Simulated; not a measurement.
# Na2Fe2F5, PBE: a self-consistent calculation at fixed positions

Program: an electronic-structure code (development build), plane waves with its own PAW datasets. The cell is a crystal's, with a point defect. It was generated, and needn't be a real material.

## Input

Lengths are in Å, energies in eV and positions fractional. Keys for the starting density, mixing and convergence are left out.

```yaml
crystal:
  lattice:
    - [3.188166, -0.043442, -0.019634]
    - [1.664753, -5.322329, 0.051094]
    - [0.046673, 0.089006, -7.782371]
  atoms:
    - { symbol: Na, position: [0.748312, 0.518916, 0.741366] }
    - { symbol: Na, position: [0.252646, 0.500854, 0.239879] }
    - { symbol: Fe, position: [0.996423, 0.992559, 0.00572] }
    - { symbol: Fe, position: [0.970858, 0.032616, 0.498103] }
    - { symbol: F, position: [0.947798, 0.189324, 0.233318] }
    - { symbol: F, position: [0.612785, 0.741427, 0.052161] }
    - { symbol: F, position: [0.387714, 0.247001, 0.563819] }
    - { symbol: F, position: [0.388968, 0.245957, 0.962397] }
    - { symbol: F, position: [0.609042, 0.762214, 0.45669] }
kpoints:
  mp_grid: { grid: [6, 4, 3], shift: [0.0, 0.5, 0.5] }
magnetization:
  spin_polarized: false
scf:
  occupations: { method: fermi_dirac }
  lower_state_search: "off"
hamiltonian:
  pseudopotentials: { kind: paw }
  xc: pbe
basis:
  ecutwfc: 420
```

## Result

- Free energy: -15975.2347 eV per cell, -1775.0261 eV per atom (its zero depends on the PAW datasets)
- Energy extrapolated to zero smearing: -15975.0524 eV per cell
- Valence electrons: 85
- k-points at the start of the run: 36
- Spin: not polarised

Electrons near each atom are the smooth valence density's integral over a sphere (radii in Å: Na 1.40, Fe 1.40, F 0.96). The spheres may overlap, only waves up to 11 Å⁻¹ are summed, and the values aren't ionic charges.

| Atom | Electrons |
|---|---|
| Na 1 | 8.16 |
| Na 2 | 8.27 |
| Fe 3 | 15.36 |
| Fe 4 | 15.38 |
| F 5 | 6.69 |
| F 6 | 6.67 |
| F 7 | 6.70 |
| F 8 | 6.66 |
| F 9 | 6.66 |

Long-wave Fourier components of the smooth valence density, as its integral over the cell times exp(-iG·r), in electrons:

| h k l | d, Å | Re | Im |
|---|---|---|---|
| 0 0 1 | 7.780 | 1.04 | -7.27 |
| 0 1 0 | 5.298 | 15.0 | -7.36 |
| 0 1 -1 | 4.427 | -1.25 | 4.96 |
| 0 1 1 | 4.333 | 0.59 | -0.52 |
| 0 0 2 | 3.890 | 24.7 | -5.77 |
| 0 1 -2 | 3.171 | 36.5 | 1.86 |
| 0 1 2 | 3.102 | 32.5 | 3.82 |
| 1 1 0 | 3.075 | 11.6 | -3.74 |
| 1 0 0 | 3.029 | 10.9 | 4.09 |
| 1 1 1 | 2.865 | 4.73 | -3.67 |
| 1 1 -1 | 2.855 | -3.44 | 6.25 |
| 1 0 1 | 2.841 | -6.50 | -8.08 |
| 1 0 -1 | 2.805 | 7.61 | 3.07 |
| 0 2 0 | 2.649 | 8.75 | -8.47 |

This state isn't known to be the ground state.
